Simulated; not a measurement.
# O8P2Sc2, r2SCAN: a self-consistent calculation at fixed positions

Program: an electronic-structure code (development build), plane waves with its own PAW datasets. The cell matches entry 2310638 of the Crystallography Open Database, at 0.973 times its volume per atom.

## Input

Lengths are in Å, energies in eV and positions fractional. Keys for the starting density, mixing and convergence are left out.

```yaml
crystal:
  lattice:
    - [-3.259133, 3.259133, 2.871684]
    - [3.259133, -3.259133, 2.871684]
    - [3.259133, 3.259133, -2.871684]
  atoms:
    - { symbol: O, position: [0.539, 0.345, 0.194] }
    - { symbol: O, position: [0.095, 0.401, 0.306] }
    - { symbol: O, position: [0.151, 0.345, 0.806] }
    - { symbol: O, position: [0.095, 0.789, 0.694] }
    - { symbol: O, position: [0.211, 0.905, 0.306] }
    - { symbol: O, position: [0.655, 0.461, 0.806] }
    - { symbol: O, position: [0.599, 0.905, 0.694] }
    - { symbol: O, position: [0.655, 0.849, 0.194] }
    - { symbol: P, position: [0.5, 0.5, 0.0] }
    - { symbol: P, position: [0.25, 0.75, 0.5] }
    - { symbol: Sc, position: [0.0, 0.0, 0.0] }
    - { symbol: Sc, position: [0.75, 0.25, 0.5] }
kpoints:
  mp_grid: { grid: [4, 4, 4], shift: [0.5, 0.5, 0.5] }
magnetization:
  spin_polarized: false
scf:
  occupations: { method: fermi_dirac }
  lower_state_search: "off"
hamiltonian:
  pseudopotentials: { kind: paw }
  xc: r2scan
basis:
  ecutwfc: 500
```

## Result

- Free energy: -10364.6600 eV per cell, -863.7217 eV per atom (its zero depends on the PAW datasets)
- Energy extrapolated to zero smearing: -10364.6600 eV per cell
- Valence electrons: 80
- k-points at the start of the run: 11
- Spin: not polarised

Electrons near each atom are the smooth valence density's integral over a sphere (radii in Å: O 0.95, P 1.39, Sc 1.40). The spheres may overlap, only waves up to 11 Å⁻¹ are summed, and the values aren't ionic charges.

| Atom | Electrons |
|---|---|
| O 1 | 5.97 |
| O 2 | 5.97 |
| O 3 | 5.97 |
| O 4 | 5.97 |
| O 5 | 5.97 |
| O 6 | 5.97 |
| O 7 | 5.97 |
| O 8 | 5.97 |
| P 9 | 9.64 |
| P 10 | 9.64 |
| Sc 11 | 9.86 |
| Sc 12 | 9.86 |

Long-wave Fourier components of the smooth valence density, as its integral over the cell times exp(-iG·r), in electrons:

| h k l | d, Å | Re | Im |
|---|---|---|---|
| 0 1 0 | 4.309 | 2.95 | -2.95 |
| 0 1 -1 | 4.309 | 2.95 | 2.95 |
| 1 0 0 | 4.309 | 2.95 | 2.95 |
| 1 0 -1 | 4.309 | 2.95 | -2.95 |
| 1 -1 1 | 3.259 | 21.1 | 0.00 |
| 1 -1 -1 | 3.259 | 21.1 | 0.00 |
| 1 0 -2 | 2.599 | -1.12 | -1.12 |
| 1 -2 0 | 2.599 | -1.12 | 1.12 |
| 1 -2 1 | 2.599 | -1.12 | -1.12 |
| 2 -1 0 | 2.599 | -1.12 | 1.12 |
| 2 -1 -1 | 2.599 | -1.12 | -1.12 |
| 0 1 1 | 2.599 | -1.12 | -1.12 |
| 0 1 -2 | 2.599 | -1.12 | 1.12 |
| 1 0 1 | 2.599 | -1.12 | 1.12 |

This state isn't known to be the ground state.
